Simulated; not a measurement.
# Dy2As2, PBE +U: a self-consistent calculation at fixed positions

Program: an electronic-structure code (development build), plane waves with its own PAW datasets. The cell matches entry 9008623 of the Crystallography Open Database, at 1.016 times its volume per atom.

## Input

Lengths are in Å, energies in eV and positions fractional. Keys for the starting density, mixing and convergence are left out.

```yaml
crystal:
  lattice:
    - [2.90486103, 2.90486103, 5.80972206]
    - [5.80972206, 2.90486103, 2.90486103]
    - [2.90486103, 5.80972206, 2.90486103]
  atoms:
    - { symbol: Dy, position: [0.0, 0.0, 0.0], spin: 5.0 }
    - { symbol: Dy, position: [0.5, 0.5, 0.5], spin: -5.0 }
    - { symbol: As, position: [0.25, 0.25, 0.25], spin: 0.0 }
    - { symbol: As, position: [0.75, 0.75, 0.75], spin: 0.0 }
kpoints:
  mp_grid: { grid: [5, 5, 5], shift: [0.5, 0.5, 0.5] }
magnetization:
  spin_polarized: true
scf:
  occupations: { method: fermi_dirac }
hamiltonian:
  pseudopotentials: { kind: paw }
  xc: pbe
  hubbard:
    projectors: all-electron-ortho-atomic
    sites: [{ species: Dy, l: f, u_eff: 5.64 }]
basis:
  ecutwfc: 420
```

## Result

- Free energy: -30927.7803 eV per cell, -7731.9451 eV per atom (its zero depends on the PAW datasets)
- Energy extrapolated to zero smearing: -30927.7703 eV per cell
- Valence electrons: 70
- k-points at the start of the run: 63 (the crystal's symmetry wasn't imposed)
- Spin: collinear
- Total spin moment of the cell: about 0.0 μB

Electrons near each atom are the smooth valence density's integral over a sphere (radii in Å: Dy 1.40, As 1.40). The spheres may overlap, only waves up to 11 Å⁻¹ are summed, and the values aren't ionic charges. The spin moments are the program's own, from other spheres that don't overlap.

| Atom | Electrons | Spin moment, μB |
|---|---|---|
| Dy 1 | 17.66 | 5.02 |
| Dy 2 | 17.66 | -5.02 |
| As 3 | 14.22 | 0.00 |
| As 4 | 14.22 | 0.00 |

Long-wave Fourier components of the smooth valence density, as its integral over the cell times exp(-iG·r), in electrons:

| h k l | d, Å | Re | Im |
|---|---|---|---|
| 1 0 1 | 3.354 | 5.12 | 0.00 |
| 0 1 1 | 3.354 | 5.15 | 0.00 |
| 1 1 0 | 3.354 | 5.12 | 0.00 |
| 2 2 2 | 3.354 | 5.13 | 0.00 |
| 1 2 1 | 2.905 | 44.1 | 0.00 |
| 2 1 1 | 2.905 | 44.1 | 0.00 |
| 1 1 2 | 2.905 | 44.1 | 0.00 |
| 0 1 -1 | 2.054 | 32.2 | 0.00 |
| 1 -1 0 | 2.054 | 32.2 | 0.00 |
| 1 0 -1 | 2.054 | 32.2 | 0.00 |
| 2 3 3 | 2.054 | 32.2 | 0.00 |
| 3 2 3 | 2.054 | 32.2 | 0.00 |
| 3 3 2 | 2.054 | 32.2 | 0.00 |
| 0 0 2 | 1.752 | 1.96 | 0.00 |

This state isn't known to be the ground state. An open f shell has many self-consistent states, and a run often ends in a higher one.
